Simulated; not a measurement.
# H2Ru2Mo, r2SCAN: a self-consistent calculation at fixed positions

Program: an electronic-structure code (development build), plane waves with its own PAW datasets. The cell is a slab in vacuum. It was generated, and needn't be a real material.

## Input

Lengths are in Å, energies in eV and positions fractional. Keys for the starting density, mixing and convergence are left out.

```yaml
crystal:
  lattice:
    - [4.880739, 0.0, 0.0]
    - [-1.409687, -3.40383, 0.0]
    - [0.0, 0.0, 19.83621931]
  atoms:
    - { symbol: H, position: [0.076331, 0.578171, 0.57149093] }
    - { symbol: H, position: [0.473428, 0.726202, 0.53257291] }
    - { symbol: Ru, position: [0.522718, 0.76338, 0.42850908] }
    - { symbol: Ru, position: [0.66327, 0.380104, 0.50988072] }
    - { symbol: Mo, position: [0.094787, 0.016974, 0.47212127] }
kpoints:
  mp_grid: { grid: [4, 5, 1], shift: [0.0, 0.0, 0.0] }
magnetization:
  spin_polarized: false
scf:
  occupations: { method: fermi_dirac }
  lower_state_search: "off"
hamiltonian:
  pseudopotentials: { kind: paw }
  xc: r2scan
efield:
  axis: 3
  dipole_correction: true
basis:
  ecutwfc: 500
```

## Result

- Free energy: -16773.0286 eV per cell, -3354.6057 eV per atom (its zero depends on the PAW datasets)
- Energy extrapolated to zero smearing: -16772.9146 eV per cell
- Valence electrons: 48
- k-points at the start of the run: 11
- Spin: not polarised

Electrons near each atom are the smooth valence density's integral over a sphere (radii in Å: H 0.66, Ru 1.40, Mo 1.40). The spheres may overlap, only waves up to 11 Å⁻¹ are summed, and the values aren't ionic charges.

| Atom | Electrons |
|---|---|
| H 1 | 0.51 |
| H 2 | 0.58 |
| Ru 3 | 15.03 |
| Ru 4 | 15.13 |
| Mo 5 | 12.31 |

Long-wave Fourier components of the smooth valence density, as its integral over the cell times exp(-iG·r), in electrons:

| h k l | d, Å | Re | Im |
|---|---|---|---|
| 0 0 1 | 19.836 | -45.4 | -7.63 |
| 0 0 2 | 9.918 | 38.3 | 13.3 |
| 0 0 3 | 6.612 | -28.6 | -16.0 |
| 0 0 4 | 4.959 | 18.6 | 15.3 |
| 1 0 0 | 4.509 | -10.3 | 6.20 |
| 1 0 1 | 4.397 | 8.50 | -2.53 |
| 1 0 -1 | 4.397 | 9.89 | -9.62 |
| 1 0 2 | 4.105 | -4.76 | -0.17 |
| 1 0 -2 | 4.105 | -7.70 | 11.6 |
| 0 0 5 | 3.967 | -10.0 | -12.0 |
| 1 0 3 | 3.725 | -0.09 | 1.03 |
| 1 0 -3 | 3.725 | 4.65 | -11.5 |
| 1 -1 0 | 3.417 | 5.33 | -3.21 |
| 0 1 0 | 3.404 | 0.83 | 3.49 |

This state isn't known to be the ground state.
